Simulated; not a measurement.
# S8Lu4Cd2, r2SCAN: a self-consistent calculation at fixed positions

Program: an electronic-structure code (development build), plane waves with its own PAW datasets. The cell matches entry 1537166 of the Crystallography Open Database, at 1.040 times its volume per atom.

## Input

Lengths are in Å, energies in eV and positions fractional. Keys for the starting density, mixing and convergence are left out.

```yaml
crystal:
  lattice:
    - [0.0, 5.545186, 5.545186]
    - [5.545186, 0.0, 5.545186]
    - [5.545186, 5.545186, 0.0]
  atoms:
    - { symbol: S, position: [0.378, 0.378, 0.378] }
    - { symbol: S, position: [0.384, 0.872, 0.872] }
    - { symbol: S, position: [0.378, 0.378, 0.866] }
    - { symbol: S, position: [0.872, 0.384, 0.872] }
    - { symbol: S, position: [0.866, 0.378, 0.378] }
    - { symbol: S, position: [0.872, 0.872, 0.872] }
    - { symbol: S, position: [0.378, 0.866, 0.378] }
    - { symbol: S, position: [0.872, 0.872, 0.384] }
    - { symbol: Lu, position: [0.625, 0.625, 0.625] }
    - { symbol: Lu, position: [0.125, 0.625, 0.625] }
    - { symbol: Lu, position: [0.625, 0.625, 0.125] }
    - { symbol: Lu, position: [0.625, 0.125, 0.625] }
    - { symbol: Cd, position: [0.0, 0.0, 0.0] }
    - { symbol: Cd, position: [0.25, 0.25, 0.25] }
kpoints:
  mp_grid: { grid: [3, 3, 3], shift: [0.0, 0.0, 0.0] }
magnetization:
  spin_polarized: false
scf:
  occupations: { method: fermi_dirac }
  lower_state_search: "off"
hamiltonian:
  pseudopotentials: { kind: paw }
  xc: r2scan
basis:
  ecutwfc: 500
```

## Result

- Free energy: -82783.9644 eV per cell, -5913.1403 eV per atom (its zero depends on the PAW datasets)
- Energy extrapolated to zero smearing: -82783.9643 eV per cell
- Valence electrons: 188
- k-points at the start of the run: 4
- Spin: not polarised

Electrons near each atom are the smooth valence density's integral over a sphere (radii in Å: S 1.32, Lu 1.40, Cd 1.40). The spheres may overlap, only waves up to 11 Å⁻¹ are summed, and the values aren't ionic charges.

| Atom | Electrons |
|---|---|
| S 1 | 5.44 |
| S 2 | 5.44 |
| S 3 | 5.44 |
| S 4 | 5.44 |
| S 5 | 5.44 |
| S 6 | 5.44 |
| S 7 | 5.44 |
| S 8 | 5.44 |
| Lu 9 | 22.75 |
| Lu 10 | 22.75 |
| Lu 11 | 22.75 |
| Lu 12 | 22.75 |
| Cd 13 | 18.80 |
| Cd 14 | 18.80 |

Long-wave Fourier components of the smooth valence density, as its integral over the cell times exp(-iG·r), in electrons:

| h k l | d, Å | Re | Im |
|---|---|---|---|
| 0 0 1 | 6.403 | -14.5 | 14.5 |
| 0 1 0 | 6.403 | -14.5 | 14.5 |
| 1 0 0 | 6.403 | -14.5 | 14.5 |
| 1 1 1 | 6.403 | -14.5 | -14.5 |
| 1 2 1 | 3.921 | 30.9 | 0.00 |
| 2 1 1 | 3.921 | 30.9 | 0.00 |
| 0 1 -1 | 3.921 | 30.9 | 0.00 |
| 1 0 -1 | 3.921 | 30.9 | 0.00 |
| 1 1 2 | 3.921 | 30.9 | 0.00 |
| 1 -1 0 | 3.921 | 30.9 | 0.00 |
| 0 1 2 | 3.344 | 39.8 | 39.8 |
| 0 2 1 | 3.344 | 39.8 | 39.8 |
| 1 0 2 | 3.344 | 39.8 | 39.8 |
| 1 1 -1 | 3.344 | 39.8 | -39.8 |

This state isn't known to be the ground state.
